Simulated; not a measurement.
# C2Cl6F6B2, a composed functional: a self-consistent calculation at fixed positions

Program: an electronic-structure code (development build), plane waves with its own PAW datasets. The cell is a known structure type with other elements put in, at an estimated volume. It was generated, and needn't be a real material.

## Input

Lengths are in Å, energies in eV and positions fractional. Keys for the starting density, mixing and convergence are left out.

```yaml
crystal:
  lattice:
    - [5.642727, 4.547037, 0.0]
    - [5.642727, -4.547037, 0.0]
    - [0.286401, 0.0, -6.028452]
  atoms:
    - { symbol: C, position: [0.3542, 0.3542, 0.2408] }
    - { symbol: C, position: [0.6458, 0.6458, 0.7592] }
    - { symbol: Cl, position: [0.3005, 0.9488, 0.19383] }
    - { symbol: Cl, position: [0.0512, 0.6995, 0.80617] }
    - { symbol: Cl, position: [0.6995, 0.0512, 0.80617] }
    - { symbol: Cl, position: [0.9488, 0.3005, 0.19383] }
    - { symbol: F, position: [0.37036, 0.37036, 0.0265] }
    - { symbol: F, position: [0.62964, 0.62964, 0.9735] }
    - { symbol: Cl, position: [0.17275, 0.17275, 0.6389] }
    - { symbol: Cl, position: [0.82725, 0.82725, 0.3611] }
    - { symbol: B, position: [0.19175, 0.19175, 0.31805] }
    - { symbol: B, position: [0.80825, 0.80825, 0.68195] }
    - { symbol: F, position: [0.52016, 0.29056, 0.3157] }
    - { symbol: F, position: [0.70944, 0.47984, 0.6843] }
    - { symbol: F, position: [0.47984, 0.70944, 0.6843] }
    - { symbol: F, position: [0.29056, 0.52016, 0.3157] }
kpoints:
  mp_grid: { grid: [3, 3, 3], shift: [0.0, 0.0, 0.0] }
magnetization:
  spin_polarized: false
scf:
  occupations: { method: fermi_dirac }
  lower_state_search: "off"
hamiltonian:
  pseudopotentials: { kind: paw }
  xc: { exchange: rpbe, correlation: none }
basis:
  ecutwfc: 420
```

## Result

- Free energy: -11999.7620 eV per cell, -749.9851 eV per atom (its zero depends on the PAW datasets)
- Energy extrapolated to zero smearing: -11999.5874 eV per cell
- Valence electrons: 98
- k-points at the start of the run: 10
- Spin: not polarised

Electrons near each atom are the smooth valence density's integral over a sphere (radii in Å: C 1.06, Cl 1.28, F 0.96, B 1.15). The spheres may overlap, only waves up to 11 Å⁻¹ are summed, and the values aren't ionic charges.

| Atom | Electrons |
|---|---|
| C 1 | 6.16 |
| C 2 | 6.16 |
| Cl 3 | 6.16 |
| Cl 4 | 6.16 |
| Cl 5 | 6.16 |
| Cl 6 | 6.16 |
| F 7 | 6.91 |
| F 8 | 6.91 |
| Cl 9 | 6.15 |
| Cl 10 | 6.15 |
| B 11 | 2.91 |
| B 12 | 2.91 |
| F 13 | 6.92 |
| F 14 | 6.92 |
| F 15 | 6.92 |
| F 16 | 6.92 |

Long-wave Fourier components of the smooth valence density, as its integral over the cell times exp(-iG·r), in electrons:

| h k l | d, Å | Re | Im |
|---|---|---|---|
| 0 1 0 | 7.078 | -14.5 | 0.00 |
| 1 0 0 | 7.078 | -14.5 | 0.00 |
| 0 0 1 | 6.029 | 1.34 | 0.00 |
| 1 1 0 | 5.636 | -2.49 | 0.00 |
| 0 1 1 | 4.658 | -21.9 | 0.00 |
| 1 0 1 | 4.658 | -21.9 | 0.00 |
| 1 -1 0 | 4.547 | 23.0 | 0.00 |
| 0 1 -1 | 4.523 | 14.2 | 0.00 |
| 1 0 -1 | 4.523 | 14.2 | 0.00 |
| 1 1 1 | 4.218 | 13.8 | 0.00 |
| 1 1 -1 | 4.023 | -13.5 | 0.00 |
| 1 -1 1 | 3.630 | 0.27 | 0.00 |
| 1 -1 -1 | 3.630 | 0.27 | 0.00 |
| 0 2 0 | 3.539 | -7.84 | 0.00 |

This state isn't known to be the ground state.
